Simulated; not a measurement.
# AgYb, a composed functional: a self-consistent calculation at fixed positions

Program: an electronic-structure code (development build), plane waves with its own PAW datasets. The cell matches entry 2310067 of the Crystallography Open Database, at 0.962 times its volume per atom.

## Input

Lengths are in Å, energies in eV and positions fractional. Keys for the starting density, mixing and convergence are left out.

```yaml
crystal:
  lattice:
    - [3.63143533, 0.0, 0.0]
    - [0.0, 3.63143533, 0.0]
    - [0.0, 0.0, 3.63143533]
  atoms:
    - { symbol: Ag, position: [0.0, 0.0, 0.0] }
    - { symbol: Yb, position: [0.5, 0.5, 0.5] }
kpoints:
  mp_grid: { grid: [5, 5, 5], shift: [0.5, 0.5, 0.5] }
magnetization:
  spin_polarized: false
scf:
  occupations: { method: fermi_dirac }
  lower_state_search: "off"
hamiltonian:
  pseudopotentials: { kind: paw }
  xc:
    exchange: { pbe: { weight: 1.0, kappa: 1.127, mu: 0.1889 } }
    correlation: pbe
basis:
  ecutwfc: 420
```

## Result

- Free energy: -21329.7684 eV per cell, -10664.8842 eV per atom (its zero depends on the PAW datasets)
- Energy extrapolated to zero smearing: -21329.7197 eV per cell
- Valence electrons: 43
- k-points at the start of the run: 10
- Spin: not polarised

Electrons near each atom are the smooth valence density's integral over a sphere (radii in Å: Ag 1.40, Yb 1.40). The spheres may overlap, only waves up to 11 Å⁻¹ are summed, and the values aren't ionic charges.

| Atom | Electrons |
|---|---|
| Ag 1 | 18.10 |
| Yb 2 | 22.02 |

Long-wave Fourier components of the smooth valence density, as its integral over the cell times exp(-iG·r), in electrons:

| h k l | d, Å | Re | Im |
|---|---|---|---|
| 0 0 1 | 3.631 | -3.88 | 0.00 |
| 0 1 0 | 3.631 | -3.88 | 0.00 |
| 1 0 0 | 3.631 | -3.88 | 0.00 |
| 0 1 1 | 2.568 | 25.9 | 0.00 |
| 0 1 -1 | 2.568 | 25.9 | 0.00 |
| 1 0 1 | 2.568 | 25.9 | 0.00 |
| 1 0 -1 | 2.568 | 25.9 | 0.00 |
| 1 1 0 | 2.568 | 25.9 | 0.00 |
| 1 -1 0 | 2.568 | 25.9 | 0.00 |
| 1 1 1 | 2.097 | -3.78 | 0.00 |
| 1 1 -1 | 2.097 | -3.78 | 0.00 |
| 1 -1 1 | 2.097 | -3.78 | 0.00 |
| 1 -1 -1 | 2.097 | -3.78 | 0.00 |
| 0 0 2 | 1.816 | 17.9 | 0.00 |

This state isn't known to be the ground state.
